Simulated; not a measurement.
# Li2Mn2O4, r2SCAN +U: a self-consistent calculation at fixed positions

Program: an electronic-structure code (development build), plane waves with its own PAW datasets. The cell is a known structure type with other elements put in, at an estimated volume. It was generated, and needn't be a real material.

## Input

Lengths are in Å, energies in eV and positions fractional. Keys for the starting density, mixing and convergence are left out.

```yaml
crystal:
  lattice:
    - [1.41501292, 2.45087454, 0.0]
    - [-1.41501292, 2.45087454, 0.0]
    - [0.0, 0.0, 10.1332581]
  atoms:
    - { symbol: Li, position: [0.0, 0.0, 0.0] }
    - { symbol: Li, position: [0.0, 0.0, 0.5] }
    - { symbol: Mn, position: [0.3333, 0.3334, 0.75] }
    - { symbol: Mn, position: [0.6666, 0.6667, 0.25] }
    - { symbol: O, position: [0.3333, 0.3334, 0.1285] }
    - { symbol: O, position: [0.6666, 0.6667, 0.6285] }
    - { symbol: O, position: [0.3333, 0.3334, 0.3715] }
    - { symbol: O, position: [0.6667, 0.6667, 0.8715] }
kpoints:
  mp_grid: { grid: [7, 7, 2], shift: [0.0, 0.0, 0.0] }
magnetization:
  spin_polarized: true
scf:
  occupations: { method: fermi_dirac }
hamiltonian:
  pseudopotentials: { kind: paw }
  xc: r2scan
  hubbard:
    projectors: all-electron-ortho-atomic
    sites: [{ species: Mn, l: d, u_eff: 4.9 }, { species: O, l: p, u_eff: 2.8 }]
basis:
  ecutwfc: 500
```

## Result

- Free energy: -10489.4300 eV per cell, -1311.1787 eV per atom (its zero depends on the PAW datasets)
- Energy extrapolated to zero smearing: -10489.3971 eV per cell
- Valence electrons: 60
- k-points at the start of the run: 50
- Spin: collinear
- Total spin moment of the cell: about 8.0 μB

Electrons near each atom are the smooth valence density's integral over a sphere (radii in Å: Li 1.40, Mn 1.40, O 0.95). The spheres may overlap, only waves up to 11 Å⁻¹ are summed, and the values aren't ionic charges. The spin moments are the program's own, from other spheres that don't overlap.

| Atom | Electrons | Spin moment, μB |
|---|---|---|
| Li 1 | 3.46 | 0.00 |
| Li 2 | 3.46 | 0.00 |
| Mn 3 | 14.81 | 3.83 |
| Mn 4 | 14.81 | 3.83 |
| O 5 | 5.77 | -0.19 |
| O 6 | 5.77 | -0.19 |
| O 7 | 5.77 | -0.19 |
| O 8 | 5.77 | -0.19 |

Long-wave Fourier components of the smooth valence density, as the integral over the cell of the density times exp(-iG·r), in electrons:

| h k l | d, Å | Re | Im |
|---|---|---|---|
| 0 0 2 | 5.067 | -21.6 | 0.00 |
| 0 0 4 | 2.533 | 5.92 | 0.00 |
| 1 1 0 | 2.451 | -13.4 | 0.00 |
| 0 1 0 | 2.451 | -13.4 | 0.01 |
| 1 0 0 | 2.451 | -13.4 | 0.00 |
| 1 1 1 | 2.382 | -5.72 | 0.00 |
| 1 1 -1 | 2.382 | 5.72 | 0.00 |
| 0 1 1 | 2.382 | 5.72 | 0.00 |
| 0 1 -1 | 2.382 | -5.72 | 0.00 |
| 1 0 1 | 2.382 | 5.72 | 0.00 |
| 1 0 -1 | 2.382 | -5.72 | 0.00 |
| 1 1 2 | 2.206 | 11.8 | 0.00 |
| 1 1 -2 | 2.206 | 11.8 | 0.00 |
| 0 1 2 | 2.206 | 11.8 | 0.00 |

This state isn't known to be the ground state.
